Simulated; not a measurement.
# Mn2O2, r2SCAN +U: a self-consistent calculation at fixed positions

Program: an electronic-structure code (development build), plane waves with its own PAW datasets. The cell is a known structure type with other elements put in, at an estimated volume. It was generated, and needn't be a real material.

## Input

Lengths are in Å, energies in eV and positions fractional. Keys for the starting density, mixing and convergence are left out.

```yaml
crystal:
  lattice:
    - [4.48329401, 2.24164701, 2.24164701]
    - [2.24164701, 4.48329401, 2.24164701]
    - [2.24164701, 2.24164701, 4.48329401]
  atoms:
    - { symbol: Mn, position: [0.0, 0.0, 0.0], spin: 5.0 }
    - { symbol: Mn, position: [0.5, 0.5, 0.5], spin: -5.0 }
    - { symbol: O, position: [0.25, 0.25, 0.25] }
    - { symbol: O, position: [0.75, 0.75, 0.75] }
kpoints:
  mp_grid: { grid: [7, 7, 7], shift: [0.0, 0.0, 0.0] }
magnetization:
  spin_polarized: true
scf:
  occupations: { method: fermi_dirac }
hamiltonian:
  pseudopotentials: { kind: paw }
  xc: r2scan
  hubbard:
    projectors: all-electron-ortho-atomic
    sites: [{ species: Mn, l: d, u_eff: 3.04 }]
basis:
  ecutwfc: 500
```

## Result

- Free energy: -8946.4849 eV per cell, -2236.6212 eV per atom (its zero depends on the PAW datasets)
- Energy extrapolated to zero smearing: -8946.4849 eV per cell
- Valence electrons: 42
- k-points at the start of the run: 44
- Spin: collinear
- Total spin moment of the cell: about 0.0 μB

Electrons near each atom are the smooth valence density's integral over a sphere (radii in Å: Mn 1.40, O 0.95). The spheres may overlap, only waves up to 11 Å⁻¹ are summed, and the values aren't ionic charges. The spin moments are the program's own, from other spheres that don't overlap.

| Atom | Electrons | Spin moment, μB |
|---|---|---|
| Mn 1 | 14.07 | 4.31 |
| Mn 2 | 14.07 | -4.31 |
| O 3 | 5.72 | 0.00 |
| O 4 | 5.72 | 0.00 |

Long-wave Fourier components of the smooth valence density, as its integral over the cell times exp(-iG·r), in electrons:

| h k l | d, Å | Re | Im |
|---|---|---|---|
| 2 2 2 | 2.588 | 10.7 | 0.00 |
| 1 0 1 | 2.588 | 10.7 | 0.00 |
| 0 1 1 | 2.588 | 10.7 | 0.00 |
| 1 1 0 | 2.588 | 10.7 | 0.00 |
| 1 2 1 | 2.242 | 24.0 | 0.00 |
| 2 1 1 | 2.242 | 24.0 | 0.00 |
| 1 1 2 | 2.242 | 24.0 | 0.00 |
| 2 3 3 | 1.585 | 15.6 | 0.00 |
| 3 2 3 | 1.585 | 15.6 | 0.00 |
| 3 3 2 | 1.585 | 15.6 | 0.00 |
| 0 1 -1 | 1.585 | 15.6 | 0.00 |
| 1 0 -1 | 1.585 | 15.6 | 0.00 |
| 1 -1 0 | 1.585 | 15.6 | 0.00 |
| 4 3 3 | 1.352 | 6.24 | 0.00 |

This state isn't known to be the ground state.
